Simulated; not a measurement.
# Nb3CsO10Sr2, r2SCAN: a self-consistent calculation at fixed positions

Program: an electronic-structure code (development build), plane waves with its own PAW datasets. The cell matches entry 1526805 of the Crystallography Open Database, at 1.000 times its volume per atom.

## Input

Lengths are in Å, energies in eV and positions fractional. Keys for the starting density, mixing and convergence are left out.

```yaml
crystal:
  lattice:
    - [3.9077, 0.0, 0.0]
    - [0.0, 3.9077, 0.0]
    - [0.0, 0.0, 15.414]
  atoms:
    - { symbol: Nb, position: [0.0, 0.0, 0.2839] }
    - { symbol: Nb, position: [0.0, 0.0, 0.7161] }
    - { symbol: Cs, position: [0.5, 0.5, 0.5] }
    - { symbol: Nb, position: [0.0, 0.0, 0.0] }
    - { symbol: O, position: [0.0, 0.0, 0.128] }
    - { symbol: O, position: [0.0, 0.0, 0.872] }
    - { symbol: O, position: [0.0, 0.5, 0.0] }
    - { symbol: O, position: [0.5, 0.0, 0.0] }
    - { symbol: Sr, position: [0.5, 0.5, 0.1445] }
    - { symbol: Sr, position: [0.5, 0.5, 0.8555] }
    - { symbol: O, position: [0.0, 0.0, 0.39] }
    - { symbol: O, position: [0.0, 0.0, 0.61] }
    - { symbol: O, position: [0.0, 0.5, 0.258] }
    - { symbol: O, position: [0.5, 0.0, 0.258] }
    - { symbol: O, position: [0.0, 0.5, 0.742] }
    - { symbol: O, position: [0.5, 0.0, 0.742] }
kpoints:
  mp_grid: { grid: [5, 5, 2], shift: [0.5, 0.5, 0.5] }
magnetization:
  spin_polarized: false
scf:
  occupations: { method: fermi_dirac }
  lower_state_search: "off"
hamiltonian:
  pseudopotentials: { kind: paw }
  xc: r2scan
basis:
  ecutwfc: 500
```

## Result

- Free energy: -32195.0644 eV per cell, -2012.1915 eV per atom (its zero depends on the PAW datasets)
- Energy extrapolated to zero smearing: -32195.0644 eV per cell
- Valence electrons: 128
- k-points at the start of the run: 6
- Spin: not polarised

Electrons near each atom are the smooth valence density's integral over a sphere (radii in Å: Nb 1.40, Cs 1.40, O 0.95, Sr 1.40). The spheres may overlap, only waves up to 11 Å⁻¹ are summed, and the values aren't ionic charges.

| Atom | Electrons |
|---|---|
| Nb 1 | 12.70 |
| Nb 2 | 12.70 |
| Cs 3 | 6.68 |
| Nb 4 | 12.24 |
| O 5 | 5.75 |
| O 6 | 5.75 |
| O 7 | 5.85 |
| O 8 | 5.85 |
| Sr 9 | 8.04 |
| Sr 10 | 8.04 |
| O 11 | 5.93 |
| O 12 | 5.93 |
| O 13 | 5.82 |
| O 14 | 5.82 |
| O 15 | 5.82 |
| O 16 | 5.82 |

Long-wave Fourier components of the smooth valence density, as its integral over the cell times exp(-iG·r), in electrons:

| h k l | d, Å | Re | Im |
|---|---|---|---|
| 0 0 1 | 15.414 | 20.3 | 0.00 |
| 0 0 2 | 7.707 | -16.0 | 0.00 |
| 0 0 3 | 5.138 | 13.8 | 0.00 |
| 0 1 0 | 3.908 | 29.2 | 0.00 |
| 1 0 0 | 3.908 | 29.2 | 0.00 |
| 0 0 4 | 3.853 | 23.6 | 0.00 |
| 0 1 1 | 3.788 | 1.07 | 0.00 |
| 0 1 -1 | 3.788 | 1.07 | 0.00 |
| 1 0 1 | 3.788 | 1.07 | 0.00 |
| 1 0 -1 | 3.788 | 1.07 | 0.00 |
| 0 1 2 | 3.485 | -5.96 | 0.00 |
| 0 1 -2 | 3.485 | -5.96 | 0.00 |
| 1 0 2 | 3.485 | -5.96 | 0.00 |
| 1 0 -2 | 3.485 | -5.96 | 0.00 |

This state isn't known to be the ground state.
